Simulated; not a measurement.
# BaBr2, r2SCAN: a self-consistent calculation at fixed positions

Program: an electronic-structure code (development build), plane waves with its own PAW datasets. The cell is a known structure type with other elements put in, then strained and with its atoms displaced. It was generated, and needn't be a real material.

## Input

Lengths are in Å, energies in eV and positions fractional. Keys for the starting density, mixing and convergence are left out.

```yaml
crystal:
  lattice:
    - [0.101338, 3.678158, 3.629285]
    - [3.736775, 0.06887, 3.661753]
    - [3.713533, 3.687383, 0.092113]
  atoms:
    - { symbol: Ba, position: [0.037826, 0.97831, 0.97006] }
    - { symbol: Br, position: [0.249073, 0.252298, 0.273892] }
    - { symbol: Br, position: [0.728754, 0.748074, 0.824726] }
kpoints:
  mp_grid: { grid: [4, 4, 4], shift: [0.0, 0.0, 0.0] }
magnetization:
  spin_polarized: false
scf:
  occupations: { method: fermi_dirac }
  lower_state_search: "off"
hamiltonian:
  pseudopotentials: { kind: paw }
  xc: r2scan
basis:
  ecutwfc: 500
```

## Result

- Free energy: -11557.0165 eV per cell, -3852.3388 eV per atom (its zero depends on the PAW datasets)
- Energy extrapolated to zero smearing: -11557.0165 eV per cell
- Valence electrons: 24
- k-points at the start of the run: 36
- Spin: not polarised

Electrons near each atom are the smooth valence density's integral over a sphere (radii in Å: Ba 1.40, Br 1.40). The spheres may overlap, only waves up to 11 Å⁻¹ are summed, and the values aren't ionic charges.

| Atom | Electrons |
|---|---|
| Ba 1 | 7.42 |
| Br 2 | 6.23 |
| Br 3 | 6.23 |

Long-wave Fourier components of the smooth valence density, as its integral over the cell times exp(-iG·r), in electrons:

| h k l | d, Å | Re | Im |
|---|---|---|---|
| 1 1 1 | 4.304 | 4.85 | 0.66 |
| 0 1 0 | 4.198 | 5.30 | 0.74 |
| 0 0 1 | 4.161 | 6.69 | 0.56 |
| 1 0 0 | 4.148 | 4.67 | -1.30 |
| 0 1 1 | 3.672 | -3.05 | 3.95 |
| 1 0 1 | 3.647 | -3.00 | 1.65 |
| 1 1 0 | 3.598 | -3.18 | -1.00 |
| 1 1 2 | 2.615 | 6.06 | -1.51 |
| 1 2 1 | 2.615 | 6.69 | -0.47 |
| 2 1 1 | 2.582 | 6.56 | -1.08 |
| 1 -1 0 | 2.561 | 6.33 | -0.59 |
| 0 1 -1 | 2.541 | 6.14 | 1.08 |
| 1 0 -1 | 2.527 | 5.70 | 0.46 |
| 1 2 2 | 2.247 | 2.00 | 0.33 |

This state isn't known to be the ground state.
